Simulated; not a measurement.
# Pr2Te6, PBE: a self-consistent calculation at fixed positions

Program: an electronic-structure code (development build), plane waves with its own PAW datasets. The cell is a known structure type with other elements put in, at an estimated volume. It was generated, and needn't be a real material.

## Input

Lengths are in Å, energies in eV and positions fractional. Keys for the starting density, mixing and convergence are left out.

```yaml
crystal:
  lattice:
    - [4.39347877, 0.0, 0.0]
    - [2.19673938, -13.01227143, 0.0]
    - [0.0, 0.0, -4.40635235]
  atoms:
    - { symbol: Pr, position: [0.16959, 0.66082, 0.75], spin: 2.0 }
    - { symbol: Pr, position: [0.83041, 0.33918, 0.25], spin: 2.0 }
    - { symbol: Te, position: [0.29533, 0.40934, 0.75] }
    - { symbol: Te, position: [0.70467, 0.59066, 0.25] }
    - { symbol: Te, position: [0.429, 0.142, 0.25] }
    - { symbol: Te, position: [0.571, 0.858, 0.75] }
    - { symbol: Te, position: [0.07094, 0.85812, 0.25] }
    - { symbol: Te, position: [0.92906, 0.14188, 0.75] }
kpoints:
  mp_grid: { grid: [4, 2, 4], shift: [0.0, 0.5, 0.0] }
magnetization:
  spin_polarized: true
scf:
  occupations: { method: fermi_dirac }
hamiltonian:
  pseudopotentials: { kind: paw }
  xc: pbe
basis:
  ecutwfc: 420
```

## Result

- Free energy: -55756.9759 eV per cell, -6969.6220 eV per atom (its zero depends on the PAW datasets)
- Energy extrapolated to zero smearing: -55756.7809 eV per cell
- Valence electrons: 122
- k-points at the start of the run: 16 (the crystal's symmetry wasn't imposed)
- Spin: collinear
- Total spin moment of the cell: about 4.0 μB

Electrons near each atom are the smooth valence density's integral over a sphere (radii in Å: Pr 1.40, Te 1.40). The spheres may overlap, only waves up to 11 Å⁻¹ are summed, and the values aren't ionic charges. The spin moments are the program's own, from other spheres that don't overlap.

| Atom | Electrons | Spin moment, μB |
|---|---|---|
| Pr 1 | 10.37 | 2.06 |
| Pr 2 | 10.37 | 2.06 |
| Te 3 | 14.20 | -0.07 |
| Te 4 | 14.20 | -0.07 |
| Te 5 | 14.02 | -0.01 |
| Te 6 | 14.02 | -0.01 |
| Te 7 | 14.02 | -0.01 |
| Te 8 | 14.02 | -0.01 |

Long-wave Fourier components of the smooth valence density, as its integral over the cell times exp(-iG·r), in electrons:

| h k l | d, Å | Re | Im |
|---|---|---|---|
| 0 1 0 | 13.012 | -0.33 | 0.00 |
| 0 2 0 | 6.506 | -9.16 | 0.00 |
| 0 3 0 | 4.337 | -22.9 | 0.00 |
| 1 0 0 | 4.332 | 1.17 | 0.00 |
| 1 1 0 | 4.332 | 1.17 | 0.00 |
| 0 1 1 | 4.174 | -0.75 | 0.00 |
| 0 1 -1 | 4.174 | 0.75 | 0.00 |
| 1 -1 0 | 3.920 | 2.20 | 0.00 |
| 1 2 0 | 3.920 | 2.20 | 0.00 |
| 0 2 1 | 3.648 | -7.19 | 0.00 |
| 0 2 -1 | 3.648 | 7.19 | 0.00 |
| 1 -2 0 | 3.357 | -13.0 | 0.00 |
| 1 3 0 | 3.357 | -13.0 | 0.00 |
| 0 4 0 | 3.253 | -56.8 | 0.00 |

This state isn't known to be the ground state. An open f shell has many self-consistent states, and a run often ends in a higher one.
